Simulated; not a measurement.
# K4O6Te2, a composed functional: a self-consistent calculation at fixed positions

Program: an electronic-structure code (development build), plane waves with its own PAW datasets. The cell is strained, with displaced atoms. It was generated, and needn't be a real material.

## Input

Lengths are in Å, energies in eV and positions fractional. Keys for the starting density, mixing and convergence are left out.

```yaml
crystal:
  lattice:
    - [3.011516, 5.323976, 0.066246]
    - [-3.081456, 5.364356, 0.004688]
    - [0.069303, 0.046106, 6.841967]
  atoms:
    - { symbol: K, position: [0.013764, 0.984943, 0.993086] }
    - { symbol: O, position: [0.252647, 0.133184, 0.249909] }
    - { symbol: O, position: [0.62979, 0.253768, 0.268994] }
    - { symbol: O, position: [0.120978, 0.626427, 0.270879] }
    - { symbol: O, position: [0.710784, 0.885299, 0.745438] }
    - { symbol: O, position: [0.395272, 0.736447, 0.722797] }
    - { symbol: O, position: [0.862301, 0.403345, 0.740475] }
    - { symbol: K, position: [0.319504, 0.358832, 0.617981] }
    - { symbol: K, position: [0.647248, 0.696381, 0.371542] }
    - { symbol: Te, position: [0.323127, 0.328409, 0.156767] }
    - { symbol: Te, position: [0.651228, 0.683113, 0.833188] }
    - { symbol: K, position: [0.983636, 0.012062, 0.501066] }
kpoints:
  mp_grid: { grid: [4, 4, 3], shift: [0.5, 0.0, 0.0] }
magnetization:
  spin_polarized: false
scf:
  occupations: { method: fermi_dirac, width: 0.0137 }
  lower_state_search: "off"
hamiltonian:
  pseudopotentials: { kind: paw }
  xc: { exchange: { b88: 0.69, rpbe: 0.31 }, correlation: pbe }
basis:
  ecutwfc: 420
```

## Result

- Free energy: -23572.1767 eV per cell, -1964.3481 eV per atom (its zero depends on the PAW datasets)
- Energy extrapolated to zero smearing: -23572.1767 eV per cell
- Valence electrons: 104
- k-points at the start of the run: 24
- Spin: not polarised

Electrons near each atom are the smooth valence density's integral over a sphere (radii in Å: K 1.40, O 0.95, Te 1.40). The spheres may overlap, only waves up to 11 Å⁻¹ are summed, and the values aren't ionic charges.

| Atom | Electrons |
|---|---|
| K 1 | 7.87 |
| O 2 | 6.04 |
| O 3 | 5.72 |
| O 4 | 5.80 |
| O 5 | 6.08 |
| O 6 | 6.02 |
| O 7 | 5.95 |
| K 8 | 7.87 |
| K 9 | 7.87 |
| Te 10 | 16.00 |
| Te 11 | 17.28 |
| K 12 | 7.92 |

Long-wave Fourier components of the smooth valence density, as the integral over the cell of the density times exp(-iG·r), in electrons:

| h k l | d, Å | Re | Im |
|---|---|---|---|
| 0 0 1 | 6.840 | 0.68 | 0.47 |
| 1 1 0 | 5.343 | -8.17 | -0.74 |
| 0 1 0 | 5.323 | -5.17 | 2.10 |
| 1 0 0 | 5.262 | -8.33 | -0.74 |
| 1 1 1 | 4.239 | 17.1 | -0.42 |
| 0 1 -1 | 4.224 | 20.8 | 0.51 |
| 1 0 1 | 4.221 | -21.4 | -3.69 |
| 1 1 -1 | 4.184 | -23.3 | -1.03 |
| 0 1 1 | 4.179 | -21.3 | -1.41 |
| 1 0 -1 | 4.123 | 18.9 | 1.08 |
| 0 0 2 | 3.420 | -26.2 | -0.24 |
| 1 2 0 | 3.093 | 30.8 | -1.37 |
| 2 1 0 | 3.057 | 31.8 | 3.38 |
| 1 -1 0 | 3.046 | 29.3 | 5.34 |

This state isn't known to be the ground state.
